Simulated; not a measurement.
# O8Se4, a composed functional: a self-consistent calculation at fixed positions

Program: an electronic-structure code (development build), plane waves with its own PAW datasets. The cell is a slab in vacuum. It was generated, and needn't be a real material.

## Input

Lengths are in Å, energies in eV and positions fractional. Keys for the starting density, mixing and convergence are left out.

```yaml
crystal:
  lattice:
    - [7.845182, 0.0, 0.0]
    - [0.276362, 4.872358, 0.0]
    - [0.0, 0.0, 20.44423051]
  atoms:
    - { symbol: O, position: [0.843155, 0.241638, 0.42134712] }
    - { symbol: O, position: [0.347521, 0.704361, 0.57692858] }
    - { symbol: O, position: [0.843953, 0.740279, 0.42488641] }
    - { symbol: O, position: [0.35141, 0.197078, 0.57634901] }
    - { symbol: O, position: [0.97305, 0.459005, 0.52604886] }
    - { symbol: O, position: [0.467, 0.475337, 0.47119743] }
    - { symbol: O, position: [0.682262, 0.962876, 0.55290312] }
    - { symbol: O, position: [0.183239, 0.989507, 0.44527229] }
    - { symbol: Se, position: [0.997382, 0.468765, 0.44512875] }
    - { symbol: Se, position: [0.508831, 0.438884, 0.55513251] }
    - { symbol: Se, position: [0.377145, 0.985206, 0.41576522] }
    - { symbol: Se, position: [0.879915, 0.936419, 0.58423478] }
kpoints:
  mp_grid: { grid: [3, 4, 1], shift: [0.0, 0.0, 0.0] }
magnetization:
  spin_polarized: false
scf:
  occupations: { method: fermi_dirac }
  lower_state_search: "off"
hamiltonian:
  pseudopotentials: { kind: paw }
  xc: { exchange: { b88: 0.14, rpbe: 0.86 }, correlation: lyp }
efield:
  axis: 3
  dipole_correction: true
  amplitude: 0.182
basis:
  ecutwfc: 420
```

## Result

- Free energy: -26442.2005 eV per cell, -2203.5167 eV per atom (its zero depends on the PAW datasets)
- Energy extrapolated to zero smearing: -26442.0008 eV per cell
- Valence electrons: 112
- k-points at the start of the run: 7
- Spin: not polarised

Electrons near each atom are the smooth valence density's integral over a sphere (radii in Å: O 0.95, Se 1.40). The spheres may overlap, only waves up to 11 Å⁻¹ are summed, and the values aren't ionic charges.

| Atom | Electrons |
|---|---|
| O 1 | 5.50 |
| O 2 | 5.44 |
| O 3 | 5.48 |
| O 4 | 5.44 |
| O 5 | 5.66 |
| O 6 | 5.56 |
| O 7 | 5.58 |
| O 8 | 5.63 |
| Se 9 | 16.43 |
| Se 10 | 15.92 |
| Se 11 | 15.32 |
| Se 12 | 15.16 |

Long-wave Fourier components of the smooth valence density, as its integral over the cell times exp(-iG·r), in electrons:

| h k l | d, Å | Re | Im |
|---|---|---|---|
| 0 0 1 | 20.444 | -101 | -0.21 |
| 0 0 2 | 10.222 | 72.0 | 0.35 |
| 1 0 0 | 7.833 | -0.13 | 0.89 |
| 1 0 1 | 7.314 | -5.06 | -5.85 |
| 1 0 -1 | 7.314 | 5.27 | 4.17 |
| 0 0 3 | 6.815 | -32.9 | -0.37 |
| 1 0 2 | 6.217 | 8.94 | 10.6 |
| 1 0 -2 | 6.217 | -8.98 | -9.25 |
| 1 0 3 | 5.141 | -10.7 | -14.8 |
| 1 0 -3 | 5.141 | 10.5 | 13.9 |
| 0 0 4 | 5.111 | -5.88 | 0.31 |
| 0 1 0 | 4.872 | 0.33 | -1.69 |
| 0 1 1 | 4.740 | 0.57 | 1.97 |
| 0 1 -1 | 4.740 | 3.66 | 2.28 |

This state isn't known to be the ground state.
